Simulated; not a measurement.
# ZnTa, r2SCAN: a self-consistent calculation at fixed positions

Program: an electronic-structure code (development build), plane waves with its own PAW datasets. The cell is a known structure type with other elements put in, at an estimated volume. It was generated, and needn't be a real material.

## Input

Lengths are in Å, energies in eV and positions fractional. Keys for the starting density, mixing and convergence are left out.

```yaml
crystal:
  lattice:
    - [0.0, 2.361098, 2.361098]
    - [2.361098, 0.0, 2.361098]
    - [2.361098, 2.361098, 0.0]
  atoms:
    - { symbol: Zn, position: [0.0, 0.0, 0.0] }
    - { symbol: Ta, position: [0.5, 0.5, 0.5] }
kpoints:
  mp_grid: { grid: [7, 7, 7], shift: [0.0, 0.0, 0.0] }
magnetization:
  spin_polarized: false
scf:
  occupations: { method: fermi_dirac, width: 0.0132 }
  lower_state_search: "off"
hamiltonian:
  pseudopotentials: { kind: paw }
  xc: r2scan
basis:
  ecutwfc: 500
```

## Result

- Free energy: -13267.2972 eV per cell, -6633.6486 eV per atom (its zero depends on the PAW datasets)
- Energy extrapolated to zero smearing: -13267.2967 eV per cell
- Valence electrons: 25
- k-points at the start of the run: 20
- Spin: not polarised

Electrons near each atom are the smooth valence density's integral over a sphere (radii in Å: Zn 1.40, Ta 1.40). The spheres may overlap, only waves up to 11 Å⁻¹ are summed, and the values aren't ionic charges.

| Atom | Electrons |
|---|---|
| Zn 1 | 12.81 |
| Ta 2 | 11.71 |

Long-wave Fourier components of the smooth valence density, as its integral over the cell times exp(-iG·r), in electrons:

| h k l | d, Å | Re | Im |
|---|---|---|---|
| 0 0 1 | 2.726 | 2.15 | 0.00 |
| 0 1 0 | 2.726 | 2.15 | 0.00 |
| 1 0 0 | 2.726 | 2.15 | 0.00 |
| 1 1 1 | 2.726 | 2.15 | 0.00 |
| 0 1 1 | 2.361 | 11.9 | 0.00 |
| 1 0 1 | 2.361 | 11.9 | 0.00 |
| 1 1 0 | 2.361 | 11.9 | 0.00 |
| 0 1 -1 | 1.669 | 7.56 | 0.00 |
| 1 0 -1 | 1.669 | 7.56 | 0.00 |
| 1 1 2 | 1.669 | 7.56 | 0.00 |
| 1 -1 0 | 1.669 | 7.56 | 0.00 |
| 1 2 1 | 1.669 | 7.56 | 0.00 |
| 2 1 1 | 1.669 | 7.56 | 0.00 |
| 0 1 2 | 1.424 | 3.15 | 0.00 |

This state isn't known to be the ground state.
